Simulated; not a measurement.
# Lu2, PBE: a self-consistent calculation at fixed positions

Program: an electronic-structure code (development build), plane waves with its own PAW datasets. The cell matches entry 1538632 of the Crystallography Open Database, at 1.049 times its volume per atom.

## Input

Lengths are in Å, energies in eV and positions fractional. Keys for the starting density, mixing and convergence are left out.

```yaml
crystal:
  lattice:
    - [1.787316, 3.095721, 0.0]
    - [-1.787316, 3.095721, 0.0]
    - [0.0, 0.0, 5.670978]
  atoms:
    - { symbol: Lu, position: [0.3333, 0.3334, 0.25] }
    - { symbol: Lu, position: [0.6666, 0.6667, 0.75] }
kpoints:
  mp_grid: { grid: [6, 6, 3], shift: [0.0, 0.0, 0.5] }
magnetization:
  spin_polarized: false
scf:
  occupations: { method: fermi_dirac }
  lower_state_search: "off"
hamiltonian:
  pseudopotentials: { kind: paw }
  xc: pbe
basis:
  ecutwfc: 420
```

## Result

- Free energy: -29464.8841 eV per cell, -14732.4421 eV per atom (its zero depends on the PAW datasets)
- Energy extrapolated to zero smearing: -29464.8340 eV per cell
- Valence electrons: 50
- k-points at the start of the run: 26
- Spin: not polarised

Electrons near each atom are the smooth valence density's integral over a sphere (radii in Å: Lu 1.40). The spheres may overlap, only waves up to 11 Å⁻¹ are summed, and the values aren't ionic charges.

| Atom | Electrons |
|---|---|
| Lu 1 | 22.79 |
| Lu 2 | 22.79 |

Long-wave Fourier components of the smooth valence density, as its integral over the cell times exp(-iG·r), in electrons:

| h k l | d, Å | Re | Im |
|---|---|---|---|
| 0 1 0 | 3.096 | -17.4 | 0.01 |
| 1 0 0 | 3.096 | -17.4 | -0.01 |
| 1 1 0 | 3.096 | -17.4 | 0.00 |
| 0 0 2 | 2.836 | -33.0 | 0.00 |
| 0 1 1 | 2.717 | -27.9 | 0.01 |
| 0 1 -1 | 2.717 | 27.9 | -0.01 |
| 1 0 1 | 2.717 | -27.9 | -0.01 |
| 1 0 -1 | 2.717 | 27.9 | 0.01 |
| 1 1 1 | 2.717 | 27.9 | 0.00 |
| 1 1 -1 | 2.717 | -27.9 | 0.00 |
| 0 1 2 | 2.091 | 13.2 | 0.00 |
| 0 1 -2 | 2.091 | 13.2 | 0.00 |
| 1 0 2 | 2.091 | 13.2 | 0.00 |
| 1 0 -2 | 2.091 | 13.2 | 0.00 |

This state isn't known to be the ground state.
